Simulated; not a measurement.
# Th2Te2O2, r2SCAN: a self-consistent calculation at fixed positions

Program: an electronic-structure code (development build), plane waves with its own PAW datasets. The cell is disordered. It was generated, and needn't be a real material.

## Input

Lengths are in Å, energies in eV and positions fractional. Keys for the starting density, mixing and convergence are left out.

```yaml
crystal:
  lattice:
    - [4.936622, -0.128547, 0.400957]
    - [0.001635, 4.776199, 0.137211]
    - [0.928022, 0.373669, 5.913848]
  atoms:
    - { symbol: Th, position: [0.008042, 0.271023, 0.617363] }
    - { symbol: Th, position: [0.85081, 0.87888, 0.189295] }
    - { symbol: Te, position: [0.497384, 0.65132, 0.668989] }
    - { symbol: Te, position: [0.427257, 0.10178, 0.912377] }
    - { symbol: O, position: [0.542256, 0.521448, 0.026651] }
    - { symbol: O, position: [0.433251, 0.243724, 0.258792] }
kpoints:
  mp_grid: { grid: [4, 4, 3], shift: [0.5, 0.5, 0.5] }
magnetization:
  spin_polarized: false
scf:
  occupations: { method: fermi_dirac }
  lower_state_search: "off"
hamiltonian:
  pseudopotentials: { kind: paw }
  xc: r2scan
basis:
  ecutwfc: 500
```

## Result

- Free energy: -41611.9416 eV per cell, -6935.3236 eV per atom (its zero depends on the PAW datasets)
- Energy extrapolated to zero smearing: -41611.8567 eV per cell
- Valence electrons: 68
- k-points at the start of the run: 24
- Spin: not polarised

Electrons near each atom are the smooth valence density's integral over a sphere (radii in Å: Th 1.40, Te 1.40, O 0.95). The spheres may overlap, only waves up to 11 Å⁻¹ are summed, and the values aren't ionic charges.

| Atom | Electrons |
|---|---|
| Th 1 | 8.57 |
| Th 2 | 8.51 |
| Te 3 | 14.37 |
| Te 4 | 14.44 |
| O 5 | 5.58 |
| O 6 | 5.55 |

Long-wave Fourier components of the smooth valence density, as its integral over the cell times exp(-iG·r), in electrons:

| h k l | d, Å | Re | Im |
|---|---|---|---|
| 0 0 1 | 5.805 | 6.92 | 10.3 |
| 1 0 0 | 4.814 | -22.4 | -1.00 |
| 0 1 0 | 4.753 | 2.04 | -4.14 |
| 1 0 1 | 4.227 | -5.20 | -10.3 |
| 0 1 1 | 3.870 | 6.41 | -8.35 |
| 0 1 -1 | 3.512 | 9.90 | 0.32 |
| 1 -1 0 | 3.462 | 12.1 | 0.05 |
| 1 0 -1 | 3.339 | -13.7 | 7.10 |
| 1 1 0 | 3.308 | -3.09 | -3.98 |
| 1 1 1 | 3.210 | 10.2 | 9.40 |
| 1 -1 1 | 3.110 | -9.20 | -18.0 |
| 0 0 2 | 2.903 | -2.99 | -6.38 |
| 1 -1 -1 | 2.854 | 7.70 | -9.56 |
| 1 0 2 | 2.794 | 5.54 | -3.86 |

This state isn't known to be the ground state.
